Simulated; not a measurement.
# P4Ni4Y2, r2SCAN: a self-consistent calculation at fixed positions

Program: an electronic-structure code (development build), plane waves with its own PAW datasets. The cell is a slab in vacuum. It was generated, and needn't be a real material.

## Input

Lengths are in Å, energies in eV and positions fractional. Keys for the starting density, mixing and convergence are left out.

```yaml
crystal:
  lattice:
    - [3.828226, 0.0, 0.0]
    - [1.961294, 5.115143, 0.0]
    - [0.0, 0.0, 23.16331066]
  atoms:
    - { symbol: P, position: [0.274504, 0.514047, 0.47481803] }
    - { symbol: P, position: [0.094742, 0.756504, 0.63304037] }
    - { symbol: P, position: [0.619044, 0.800156, 0.36695963] }
    - { symbol: P, position: [0.462565, 0.088584, 0.51914853] }
    - { symbol: Ni, position: [0.251616, 0.527149, 0.38717514] }
    - { symbol: Ni, position: [0.046761, 0.893302, 0.54383573] }
    - { symbol: Ni, position: [0.619194, 0.703741, 0.47089373] }
    - { symbol: Ni, position: [0.50263, 0.007442, 0.61973656] }
    - { symbol: "Y", position: [0.906296, 0.151173, 0.42052979] }
    - { symbol: "Y", position: [0.730434, 0.45491, 0.58302231] }
kpoints:
  mp_grid: { grid: [5, 4, 1], shift: [0.5, 0.0, 0.0] }
magnetization:
  spin_polarized: false
scf:
  occupations: { method: gaussian, width: 0.1179 }
  lower_state_search: "off"
hamiltonian:
  pseudopotentials: { kind: paw }
  xc: r2scan
efield:
  axis: 3
  dipole_correction: true
  amplitude: -0.03
basis:
  ecutwfc: 500
```

## Result

- Free energy: -34142.7326 eV per cell, -3414.2733 eV per atom (its zero depends on the PAW datasets)
- Energy extrapolated to zero smearing: -34142.7098 eV per cell
- Valence electrons: 114
- k-points at the start of the run: 11
- Spin: not polarised

Electrons near each atom are the smooth valence density's integral over a sphere (radii in Å: P 1.39, Ni 1.38, Y 1.40). The spheres may overlap, only waves up to 11 Å⁻¹ are summed, and the values aren't ionic charges.

| Atom | Electrons |
|---|---|
| P 1 | 5.57 |
| P 2 | 4.78 |
| P 3 | 4.42 |
| P 4 | 5.02 |
| Ni 5 | 17.93 |
| Ni 6 | 18.23 |
| Ni 7 | 18.38 |
| Ni 8 | 17.75 |
| Y 9 | 8.89 |
| Y 10 | 8.92 |

Long-wave Fourier components of the smooth valence density, as its integral over the cell times exp(-iG·r), in electrons:

| h k l | d, Å | Re | Im |
|---|---|---|---|
| 0 0 1 | 23.163 | -96.7 | 2.22 |
| 0 0 2 | 11.582 | 54.0 | -2.98 |
| 0 0 3 | 7.721 | -8.01 | 1.95 |
| 0 0 4 | 5.791 | -21.2 | -0.06 |
| 0 1 0 | 5.115 | 5.91 | 24.3 |
| 0 1 1 | 4.995 | -4.57 | -2.08 |
| 0 1 -1 | 4.995 | -5.53 | -41.6 |
| 0 1 2 | 4.679 | 2.63 | -13.7 |
| 0 1 -2 | 4.679 | 3.75 | 46.5 |
| 0 0 5 | 4.633 | 25.9 | -1.19 |
| 0 1 3 | 4.264 | -1.65 | 15.2 |
| 0 1 -3 | 4.264 | -1.96 | -38.6 |
| 0 0 6 | 3.861 | -12.5 | 0.98 |
| 0 1 4 | 3.834 | 2.20 | -3.52 |

This state isn't known to be the ground state.
